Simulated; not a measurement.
# MnBaGeH, a composed functional: a self-consistent calculation at fixed positions

Program: an electronic-structure code (development build), plane waves with its own PAW datasets. The cell is a known structure type with other elements put in, at an estimated volume. It was generated, and needn't be a real material.

## Input

Lengths are in Å, energies in eV and positions fractional. Keys for the starting density, mixing and convergence are left out.

```yaml
crystal:
  lattice:
    - [2.148216, 3.720816, 0.0]
    - [-2.148216, 3.720816, 0.0]
    - [0.0, 0.0, 5.173137]
  atoms:
    - { symbol: Mn, position: [0.6667, 0.6666, 0.5506], spin: 4.5 }
    - { symbol: Ba, position: [0.0, 0.0, 0.0], spin: 0.0 }
    - { symbol: Ge, position: [0.3333, 0.3334, 0.4463], spin: 0.0 }
    - { symbol: H, position: [0.6667, 0.6666, 0.883], spin: 0.0 }
kpoints:
  mp_grid: { grid: [5, 5, 4], shift: [0, 0, 0] }
magnetization:
  spin_polarized: true
scf:
  occupations: { method: gaussian, width: 0.0706 }
hamiltonian:
  pseudopotentials: { kind: paw }
  xc:
    exchange: pbe
    correlation: pbe
    exx: { coeff: 0.378, omega: 0.134 }
basis:
  ecutwfc: 420
```

## Result

- Free energy: -14168.6644 eV per cell, -3542.1661 eV per atom (its zero depends on the PAW datasets)
- Energy extrapolated to zero smearing: -14168.6639 eV per cell
- Valence electrons: 40
- k-points at the start of the run: 33
- Spin: collinear
- Total spin moment of the cell: about 4.0 μB

Electrons near each atom are the smooth valence density's integral over a sphere (radii in Å: Mn 1.40, Ba 1.40, Ge 1.40, H 0.66). The spheres may overlap, only waves up to 11 Å⁻¹ are summed, and the values aren't ionic charges. The spin moments are the program's own, from other spheres that don't overlap.

| Atom | Electrons | Spin moment, μB |
|---|---|---|
| Mn 1 | 14.23 | 3.44 |
| Ba 2 | 7.40 | 0.01 |
| Ge 3 | 13.05 | -0.28 |
| H 4 | 0.71 | -0.04 |

Long-wave Fourier components of the smooth valence density, as its integral over the cell times exp(-iG·r), in electrons:

| h k l | d, Å | Re | Im |
|---|---|---|---|
| 0 0 1 | 5.173 | -16.6 | 0.61 |
| 0 1 0 | 3.721 | -6.84 | 1.30 |
| 1 0 0 | 3.721 | -6.83 | 1.30 |
| 1 1 0 | 3.721 | -6.83 | -1.30 |
| 0 1 1 | 3.021 | 6.63 | -0.31 |
| 0 1 -1 | 3.021 | 18.7 | 0.24 |
| 1 0 1 | 3.021 | 6.62 | -0.31 |
| 1 0 -1 | 3.021 | 18.7 | 0.24 |
| 1 1 1 | 3.021 | 18.7 | -0.24 |
| 1 1 -1 | 3.021 | 6.62 | 0.31 |
| 0 0 2 | 2.587 | 16.9 | 0.73 |
| 1 2 0 | 2.148 | 17.6 | 0.00 |
| 1 -1 0 | 2.148 | 17.6 | 0.00 |
| 2 1 0 | 2.148 | 17.6 | 0.00 |

This state isn't known to be the ground state.
